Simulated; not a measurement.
# Pd6Mn2Li2Ge2Cu4, a composed functional: a self-consistent calculation at fixed positions

Program: an electronic-structure code (development build), plane waves with its own PAW datasets. The cell is a stack of two films. It was generated, and needn't be a real material.

## Input

Lengths are in Å, energies in eV and positions fractional. Keys for the starting density, mixing and convergence are left out.

```yaml
crystal:
  lattice:
    - [4.140262, 0.050855, -0.06947]
    - [0.050855, 3.959135, -0.010608]
    - [-0.246601, -0.037656, 14.411734]
  atoms:
    - { symbol: Pd, position: [0.026692, 0.699432, 0.320119] }
    - { symbol: Pd, position: [0.516098, 0.200239, 0.320015] }
    - { symbol: Pd, position: [0.456502, 0.173303, 0.051876] }
    - { symbol: Pd, position: [0.982644, 0.723597, 0.05462] }
    - { symbol: Pd, position: [0.486907, 0.782177, 0.178081] }
    - { symbol: Pd, position: [0.980789, 0.28067, 0.416138] }
    - { symbol: Mn, position: [0.509416, 0.70312, 0.428917] }
    - { symbol: Mn, position: [0.970478, 0.2542, 0.184558] }
    - { symbol: Li, position: [0.242065, 0.899476, 0.608982] }
    - { symbol: Li, position: [0.683159, 0.486277, 0.812422] }
    - { symbol: Ge, position: [0.776405, 0.539165, 0.604954] }
    - { symbol: Ge, position: [0.190832, 0.980874, 0.799437] }
    - { symbol: Cu, position: [0.21805, 0.476862, 0.708227] }
    - { symbol: Cu, position: [0.669773, 0.9629, 0.913718] }
    - { symbol: Cu, position: [0.682864, 0.007958, 0.716212] }
    - { symbol: Cu, position: [0.24998, 0.421226, 0.929636] }
kpoints:
  mp_grid: { grid: [4, 5, 2], shift: [0.5, 0.5, 0.0] }
magnetization:
  spin_polarized: false
scf:
  occupations: { method: gaussian, width: 0.0331 }
  lower_state_search: "off"
hamiltonian:
  pseudopotentials: { kind: paw }
  xc:
    exchange: { pbe: { weight: 1.0, kappa: 0.971, mu: 0.1508 } }
    correlation: lda
basis:
  ecutwfc: 420
```

## Result

- Free energy: -85155.6733 eV per cell, -5322.2296 eV per atom (its zero depends on the PAW datasets)
- Energy extrapolated to zero smearing: -85155.6662 eV per cell
- Valence electrons: 248
- k-points at the start of the run: 20
- Spin: not polarised

Electrons near each atom are the smooth valence density's integral over a sphere (radii in Å: Pd 1.40, Mn 1.40, Li 1.40, Ge 1.40, Cu 1.40). The spheres may overlap, only waves up to 11 Å⁻¹ are summed, and the values aren't ionic charges.

| Atom | Electrons |
|---|---|
| Pd 1 | 17.68 |
| Pd 2 | 17.55 |
| Pd 3 | 17.62 |
| Pd 4 | 17.35 |
| Pd 5 | 17.38 |
| Pd 6 | 17.74 |
| Mn 7 | 14.40 |
| Mn 8 | 14.23 |
| Li 9 | 3.08 |
| Li 10 | 3.18 |
| Ge 11 | 12.93 |
| Ge 12 | 13.23 |
| Cu 13 | 18.84 |
| Cu 14 | 18.66 |
| Cu 15 | 18.79 |
| Cu 16 | 18.84 |

Long-wave Fourier components of the smooth valence density, as its integral over the cell times exp(-iG·r), in electrons:

| h k l | d, Å | Re | Im |
|---|---|---|---|
| 0 0 1 | 14.405 | 19.8 | -7.95 |
| 0 0 2 | 7.203 | -18.7 | 14.7 |
| 0 0 3 | 4.802 | 35.1 | -25.2 |
| 1 0 0 | 4.138 | -6.17 | -2.41 |
| 1 0 -1 | 4.013 | -12.8 | -10.8 |
| 0 1 0 | 3.958 | 1.86 | -1.12 |
| 1 0 1 | 3.942 | -5.07 | -17.8 |
| 0 1 -1 | 3.821 | 20.4 | -6.63 |
| 0 1 1 | 3.812 | 22.1 | 2.78 |
| 1 0 -2 | 3.641 | -11.6 | 6.91 |
| 0 0 4 | 3.601 | -13.5 | 30.8 |
| 1 0 2 | 3.537 | 6.30 | 2.96 |
| 0 1 -2 | 3.476 | -22.9 | -7.36 |
| 0 1 2 | 3.462 | -3.64 | 8.78 |

This state isn't known to be the ground state.
